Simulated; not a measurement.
# Rb3Hg3F9, r2SCAN: a self-consistent calculation at fixed positions

Program: an electronic-structure code (development build), plane waves with its own PAW datasets. The cell is a slab in vacuum. It was generated, and needn't be a real material.

## Input

Lengths are in Å, energies in eV and positions fractional. Keys for the starting density, mixing and convergence are left out.

```yaml
crystal:
  lattice:
    - [4.38815, 0.0, 0.0]
    - [-0.371033, 6.314992, 0.0]
    - [0.0, 0.0, 25.14502749]
  atoms:
    - { symbol: Rb, position: [0.033827, 0.363397, 0.40608475] }
    - { symbol: Rb, position: [0.011043, 0.874305, 0.53463262] }
    - { symbol: Rb, position: [0.036283, 0.360607, 0.65291935] }
    - { symbol: Hg, position: [0.504401, 0.839184, 0.40136068] }
    - { symbol: Hg, position: [0.522386, 0.357308, 0.5296869] }
    - { symbol: Hg, position: [0.546547, 0.861674, 0.65016838] }
    - { symbol: F, position: [0.504755, 0.622707, 0.338039] }
    - { symbol: F, position: [0.488355, 0.11868, 0.46269169] }
    - { symbol: F, position: [0.523273, 0.616692, 0.58861572] }
    - { symbol: F, position: [0.020586, 0.89504, 0.40105957] }
    - { symbol: F, position: [0.012457, 0.374328, 0.52426943] }
    - { symbol: F, position: [0.042093, 0.853536, 0.661961] }
    - { symbol: F, position: [0.472387, 0.130282, 0.34265434] }
    - { symbol: F, position: [0.513707, 0.635963, 0.46498346] }
    - { symbol: F, position: [0.52714, 0.115256, 0.59531792] }
kpoints:
  mp_grid: { grid: [4, 3, 1], shift: [0.0, 0.0, 0.0] }
magnetization:
  spin_polarized: false
scf:
  occupations: { method: fermi_dirac }
  lower_state_search: "off"
hamiltonian:
  pseudopotentials: { kind: paw }
  xc: r2scan
efield:
  axis: 3
  dipole_correction: true
basis:
  ecutwfc: 500
```

## Result

- Free energy: -58606.1382 eV per cell, -3907.0759 eV per atom (its zero depends on the PAW datasets)
- Energy extrapolated to zero smearing: -58606.0359 eV per cell
- Valence electrons: 150
- k-points at the start of the run: 7
- Spin: not polarised

Electrons near each atom are the smooth valence density's integral over a sphere (radii in Å: Rb 1.40, Hg 1.40, F 0.96). The spheres may overlap, only waves up to 11 Å⁻¹ are summed, and the values aren't ionic charges.

| Atom | Electrons |
|---|---|
| Rb 1 | 7.45 |
| Rb 2 | 7.45 |
| Rb 3 | 7.44 |
| Hg 4 | 18.50 |
| Hg 5 | 18.50 |
| Hg 6 | 18.63 |
| F 7 | 6.60 |
| F 8 | 6.68 |
| F 9 | 6.73 |
| F 10 | 6.68 |
| F 11 | 6.72 |
| F 12 | 6.68 |
| F 13 | 6.54 |
| F 14 | 6.72 |
| F 15 | 6.74 |

Long-wave Fourier components of the smooth valence density, as its integral over the cell times exp(-iG·r), in electrons:

| h k l | d, Å | Re | Im |
|---|---|---|---|
| 0 0 1 | 25.145 | -117 | 7.93 |
| 0 0 2 | 12.572 | 44.1 | -6.58 |
| 0 0 3 | 8.382 | 18.1 | -2.87 |
| 0 1 0 | 6.315 | 10.6 | 13.9 |
| 0 0 4 | 6.286 | -34.3 | 9.59 |
| 0 1 1 | 6.125 | -5.00 | -3.89 |
| 0 1 -1 | 6.125 | -3.18 | -7.37 |
| 0 1 2 | 5.643 | -15.0 | -9.94 |
| 0 1 -2 | 5.643 | -6.14 | -15.2 |
| 0 1 3 | 5.044 | 37.7 | 14.6 |
| 0 1 -3 | 5.044 | 7.59 | 39.2 |
| 0 0 5 | 5.029 | 11.7 | -4.08 |
| 0 1 4 | 4.455 | -47.0 | -8.19 |
| 0 1 -4 | 4.455 | -1.35 | -47.6 |

This state isn't known to be the ground state.
